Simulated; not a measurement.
# Mn2S2, r2SCAN: a self-consistent calculation at fixed positions

Program: an electronic-structure code (development build), plane waves with its own PAW datasets. The cell is a known structure type with other elements put in, at an estimated volume. It was generated, and needn't be a real material.

## Input

Lengths are in Å, energies in eV and positions fractional. Keys for the starting density, mixing and convergence are left out.

```yaml
crystal:
  lattice:
    - [5.36104817, 2.68052408, 2.68052408]
    - [2.68052408, 5.36104817, 2.68052408]
    - [2.68052408, 2.68052408, 5.36104817]
  atoms:
    - { symbol: Mn, position: [0.0, 0.0, 0.0], spin: 5.0 }
    - { symbol: Mn, position: [0.5, 0.5, 0.5], spin: -5.0 }
    - { symbol: S, position: [0.25, 0.25, 0.25] }
    - { symbol: S, position: [0.75, 0.75, 0.75] }
kpoints:
  mp_grid: { grid: [6, 6, 6], shift: [0.5, 0.5, 0.5] }
magnetization:
  spin_polarized: true
scf:
  occupations: { method: fermi_dirac }
hamiltonian:
  pseudopotentials: { kind: paw }
  xc: r2scan
basis:
  ecutwfc: 500
```

## Result

- Free energy: -9623.7302 eV per cell, -2405.9326 eV per atom (its zero depends on the PAW datasets)
- Energy extrapolated to zero smearing: -9623.7302 eV per cell
- Valence electrons: 42
- k-points at the start of the run: 28
- Spin: collinear
- Total spin moment of the cell: about 0.0 μB

Electrons near each atom are the smooth valence density's integral over a sphere (radii in Å: Mn 1.40, S 1.32). The spheres may overlap, only waves up to 11 Å⁻¹ are summed, and the values aren't ionic charges. The spin moments are the program's own, from other spheres that don't overlap.

| Atom | Electrons | Spin moment, μB |
|---|---|---|
| Mn 1 | 13.76 | 4.43 |
| Mn 2 | 13.76 | -4.43 |
| S 3 | 5.40 | 0.00 |
| S 4 | 5.40 | 0.00 |

Long-wave Fourier components of the smooth valence density, as its integral over the cell times exp(-iG·r), in electrons:

| h k l | d, Å | Re | Im |
|---|---|---|---|
| 0 1 1 | 3.095 | 15.3 | 0.00 |
| 1 1 0 | 3.095 | 15.3 | 0.00 |
| 1 0 1 | 3.095 | 15.3 | 0.00 |
| 2 2 2 | 3.095 | 15.3 | 0.00 |
| 1 2 1 | 2.680 | 23.4 | 0.00 |
| 1 1 2 | 2.680 | 23.4 | 0.00 |
| 2 1 1 | 2.680 | 23.4 | 0.00 |
| 0 1 -1 | 1.895 | 15.5 | 0.00 |
| 1 0 -1 | 1.895 | 15.5 | 0.00 |
| 1 -1 0 | 1.895 | 15.5 | 0.00 |
| 2 3 3 | 1.895 | 15.5 | 0.00 |
| 3 3 2 | 1.895 | 15.5 | 0.00 |
| 3 2 3 | 1.895 | 15.5 | 0.00 |
| 0 2 0 | 1.616 | 11.8 | 0.00 |

This state isn't known to be the ground state.
